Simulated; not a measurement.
# Se4Y4F3, PBE: a self-consistent calculation at fixed positions

Program: an electronic-structure code (development build), plane waves with its own PAW datasets. The cell is a crystal's, with a point defect. It was generated, and needn't be a real material.

## Input

Lengths are in Å, energies in eV and positions fractional. Keys for the starting density, mixing and convergence are left out.

```yaml
crystal:
  lattice:
    - [9.869163, -0.003514, 0.000375]
    - [-0.002238, 6.289125, -0.002651]
    - [0.000154, -0.001713, 4.064744]
  atoms:
    - { symbol: Se, position: [0.424283, 0.24465, 0.250268] }
    - { symbol: Se, position: [0.597923, 0.779387, 0.757508] }
    - { symbol: Se, position: [0.920011, 0.277091, 0.26971] }
    - { symbol: Se, position: [0.058487, 0.718402, 0.779645] }
    - { symbol: "Y", position: [0.167646, 0.029254, 0.30005] }
    - { symbol: "Y", position: [0.83195, 0.98818, 0.748872] }
    - { symbol: "Y", position: [0.68177, 0.476978, 0.231087] }
    - { symbol: "Y", position: [0.343195, 0.525044, 0.698978] }
    - { symbol: F, position: [0.463154, 0.080646, 0.765055] }
    - { symbol: F, position: [0.950412, 0.39808, 0.741814] }
    - { symbol: F, position: [0.032249, 0.621586, 0.202822] }
kpoints:
  mp_grid: { grid: [2, 3, 5], shift: [0.0, 0.0, 0.0] }
magnetization:
  spin_polarized: true
scf:
  occupations: { method: gaussian, width: 0.0259 }
hamiltonian:
  pseudopotentials: { kind: paw }
  xc: pbe
total_charge: 1
basis:
  ecutwfc: 420
```

## Result

- Free energy: -39707.9722 eV per cell, -3609.8157 eV per atom (its zero depends on the PAW datasets)
- Energy extrapolated to zero smearing: -39707.9721 eV per cell
- Valence electrons: 128
- k-points at the start of the run: 16
- Spin: collinear
- Total spin moment of the cell: about 0.2 μB

Electrons near each atom are the smooth valence density's integral over a sphere (radii in Å: Se 1.40, Y 1.40, F 0.96). The spheres may overlap, only waves up to 11 Å⁻¹ are summed, and the values aren't ionic charges. The spin moments are the program's own, from other spheres that don't overlap.

| Atom | Electrons | Spin moment, μB |
|---|---|---|
| Se 1 | 15.07 | -0.01 |
| Se 2 | 15.06 | 0.00 |
| Se 3 | 15.19 | 0.00 |
| Se 4 | 15.28 | -0.01 |
| Y 5 | 8.71 | 0.02 |
| Y 6 | 8.86 | 0.01 |
| Y 7 | 8.78 | 0.01 |
| Y 8 | 8.78 | 0.04 |
| F 9 | 6.65 | -0.01 |
| F 10 | 6.70 | 0.00 |
| F 11 | 6.72 | -0.01 |

Long-wave Fourier components of the smooth valence density, as its integral over the cell times exp(-iG·r), in electrons:

| h k l | d, Å | Re | Im |
|---|---|---|---|
| 1 0 0 | 9.869 | 8.29 | 3.68 |
| 0 1 0 | 6.289 | -6.34 | -3.83 |
| 1 -1 0 | 5.306 | -5.10 | -6.27 |
| 1 1 0 | 5.302 | -7.42 | 3.62 |
| 2 0 0 | 4.935 | 30.7 | 6.13 |
| 0 0 1 | 4.065 | -0.15 | 6.31 |
| 2 -1 0 | 3.884 | -47.7 | 0.18 |
| 2 1 0 | 3.881 | 37.9 | -3.62 |
| 1 0 1 | 3.759 | -3.20 | -2.48 |
| 1 0 -1 | 3.758 | 5.12 | 7.02 |
| 0 1 -1 | 3.415 | 38.3 | -1.47 |
| 0 1 1 | 3.413 | -40.8 | 11.7 |
| 3 0 0 | 3.290 | 10.6 | -4.16 |
| 1 -1 1 | 3.228 | -25.3 | -8.20 |

This state isn't known to be the ground state.
